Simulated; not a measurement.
# SeCu2MgO12, a composed functional: a self-consistent calculation at fixed positions

Program: an electronic-structure code (development build), plane waves with its own PAW datasets. The cell is a known structure type with other elements put in, at an estimated volume. It was generated, and needn't be a real material.

## Input

Lengths are in Å, energies in eV and positions fractional. Keys for the starting density, mixing and convergence are left out.

```yaml
crystal:
  lattice:
    - [2.642527, 4.57699, 0.0]
    - [-2.642527, 4.57699, 0.0]
    - [0.0, 0.0, 9.662422]
  atoms:
    - { symbol: Se, position: [0.0, 0.0, 0.0] }
    - { symbol: Cu, position: [0.33333, 0.33334, 0.0] }
    - { symbol: Cu, position: [0.66667, 0.66666, 0.0] }
    - { symbol: Mg, position: [0.0, 0.0, 0.5] }
    - { symbol: O, position: [0.307, 0.693, 0.1045] }
    - { symbol: O, position: [0.0, 0.307, 0.1045] }
    - { symbol: O, position: [0.693, 0.0, 0.1045] }
    - { symbol: O, position: [0.0, 0.693, 0.8955] }
    - { symbol: O, position: [0.693, 0.307, 0.8955] }
    - { symbol: O, position: [0.307, 0.0, 0.8955] }
    - { symbol: O, position: [0.307, 0.693, 0.3769] }
    - { symbol: O, position: [0.0, 0.307, 0.3769] }
    - { symbol: O, position: [0.693, 0.0, 0.3769] }
    - { symbol: O, position: [0.0, 0.693, 0.6231] }
    - { symbol: O, position: [0.693, 0.307, 0.6231] }
    - { symbol: O, position: [0.307, 0.0, 0.6231] }
kpoints:
  mp_grid: { grid: [4, 4, 2], shift: [0.0, 0.0, 0.5] }
magnetization:
  spin_polarized: false
scf:
  occupations: { method: gaussian, width: 0.024 }
  lower_state_search: "off"
hamiltonian:
  pseudopotentials: { kind: paw }
  xc:
    exchange: { pbe: { weight: 1.0, kappa: 1.023, mu: 0.2145 } }
    correlation: pbe
total_charge: 1
basis:
  ecutwfc: 420
```

## Result

- Free energy: -27418.5155 eV per cell, -1713.6572 eV per atom (its zero depends on the PAW datasets)
- Energy extrapolated to zero smearing: -27418.5068 eV per cell
- Valence electrons: 135
- k-points at the start of the run: 5
- Spin: not polarised

Electrons near each atom are the smooth valence density's integral over a sphere (radii in Å: Se 1.40, Cu 1.40, Mg 1.40, O 0.95). The spheres may overlap, only waves up to 11 Å⁻¹ are summed, and the values aren't ionic charges.

| Atom | Electrons |
|---|---|
| Se 1 | 16.20 |
| Cu 2 | 18.58 |
| Cu 3 | 18.58 |
| Mg 4 | 9.97 |
| O 5 | 5.49 |
| O 6 | 5.49 |
| O 7 | 5.49 |
| O 8 | 5.49 |
| O 9 | 5.49 |
| O 10 | 5.49 |
| O 11 | 5.10 |
| O 12 | 5.10 |
| O 13 | 5.10 |
| O 14 | 5.10 |
| O 15 | 5.10 |
| O 16 | 5.10 |

Long-wave Fourier components of the smooth valence density, as its integral over the cell times exp(-iG·r), in electrons:

| h k l | d, Å | Re | Im |
|---|---|---|---|
| 0 0 1 | 9.662 | 44.8 | 0.00 |
| 0 0 2 | 4.831 | 63.5 | 0.00 |
| 1 1 0 | 4.577 | 10.8 | 0.00 |
| 0 1 0 | 4.577 | 10.8 | 0.00 |
| 1 0 0 | 4.577 | 10.8 | 0.00 |
| 0 1 1 | 4.136 | -11.4 | 0.00 |
| 0 1 -1 | 4.136 | -11.4 | 0.00 |
| 1 0 1 | 4.136 | -11.4 | 0.00 |
| 1 0 -1 | 4.136 | -11.4 | 0.00 |
| 1 1 1 | 4.136 | -11.4 | 0.00 |
| 1 1 -1 | 4.136 | -11.4 | 0.00 |
| 1 1 2 | 3.323 | 4.43 | 0.00 |
| 1 1 -2 | 3.323 | 4.43 | 0.00 |
| 0 1 2 | 3.323 | 4.43 | 0.00 |

This state isn't known to be the ground state.
